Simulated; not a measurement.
# Co2N4C2, PBE with spin-orbit coupling: a self-consistent calculation at fixed positions

Program: an electronic-structure code (development build), plane waves with its own PAW datasets. The cell is strained, with displaced atoms. It was generated, and needn't be a real material.

## Input

Lengths are in Å, energies in eV and positions fractional. Keys for the starting density, mixing and convergence are left out.

```yaml
crystal:
  lattice:
    - [1.599367, 2.652232, 0.058362]
    - [-1.755088, 2.742138, 0.074179]
    - [-0.046229, 0.223647, 9.274426]
  atoms:
    - { symbol: Co, position: [0.008371, 0.021698, 0.507782], spin: 3, spin_axis: [-0.00498, 0.02411, 0.9997] }
    - { symbol: Co, position: [0.013998, 0.982585, 0.00778], spin: 3, spin_axis: [-0.00498, 0.02411, 0.9997] }
    - { symbol: "N", position: [0.634058, 0.714004, 0.382284] }
    - { symbol: "N", position: [0.383099, 0.336, 0.892874] }
    - { symbol: "N", position: [0.670293, 0.648238, 0.106579] }
    - { symbol: "N", position: [0.297868, 0.331897, 0.620269] }
    - { symbol: C, position: [0.68317, 0.633778, 0.257897] }
    - { symbol: C, position: [0.298111, 0.342391, 0.744665] }
kpoints:
  mp_grid: { grid: [6, 6, 2], shift: [0.5, 0.5, 0.5] }
magnetization:
  noncollinear: true
  spin_orbit: true
scf:
  occupations: { method: gaussian, width: 0.0276 }
hamiltonian:
  pseudopotentials: { kind: paw_fr }
  xc: pbe
basis:
  ecutwfc: 420
```

## Result

- Free energy: -12286.3008 eV per cell, -1535.7876 eV per atom (its zero depends on the PAW datasets)
- Energy extrapolated to zero smearing: -12286.3005 eV per cell
- Valence electrons: 62
- k-points at the start of the run: 72
- Spin: spinor wavefunctions
- Total spin moment of the cell: about (-0.1, 1.8, 0.8) μB

Electrons near each atom are the smooth valence density's integral over a sphere (radii in Å: Co 1.39, N 1.02, C 1.06). The spheres may overlap, only waves up to 11 Å⁻¹ are summed, and the values aren't ionic charges. The spin moments are the program's own, under a smooth weight round each atom that overlaps its neighbours', so an atom can show some of a neighbour's spin and they needn't add up to the total.

| Atom | Electrons | Spin moment (x, y, z), μB |
|---|---|---|
| Co 1 | 16.58 | -0.10, 1.71, 0.72 |
| Co 2 | 16.77 | 0.00, -0.14, -0.05 |
| N 3 | 5.40 | -0.01, 0.12, 0.05 |
| N 4 | 4.98 | 0.00, 0.03, 0.01 |
| N 5 | 5.02 | 0.00, 0.02, 0.01 |
| N 6 | 5.52 | -0.01, 0.15, 0.06 |
| C 7 | 4.89 | 0.00, 0.04, 0.02 |
| C 8 | 5.00 | 0.00, 0.05, 0.02 |

Long-wave Fourier components of the smooth valence density, as the integral over the cell of the density times exp(-iG·r), in electrons:

| h k l | d, Å | Re | Im |
|---|---|---|---|
| 0 0 1 | 9.266 | 0.20 | 0.07 |
| 0 0 2 | 4.633 | 25.9 | -2.76 |
| 0 0 3 | 3.089 | 1.93 | -0.12 |
| 0 1 0 | 2.918 | 16.0 | -0.37 |
| 0 1 1 | 2.810 | 9.67 | 2.33 |
| 1 0 0 | 2.776 | 15.7 | -1.83 |
| 0 1 -1 | 2.757 | -11.4 | 2.76 |
| 1 1 0 | 2.692 | 15.7 | -2.30 |
| 1 0 1 | 2.673 | 9.20 | 1.00 |
| 1 0 -1 | 2.646 | -10.5 | 0.07 |
| 1 1 1 | 2.619 | -7.95 | 2.62 |
| 1 1 -1 | 2.552 | 10.8 | 3.08 |
| 0 1 2 | 2.506 | 22.5 | -1.32 |
| 0 1 -2 | 2.433 | 24.1 | 1.19 |

This state isn't known to be the ground state.
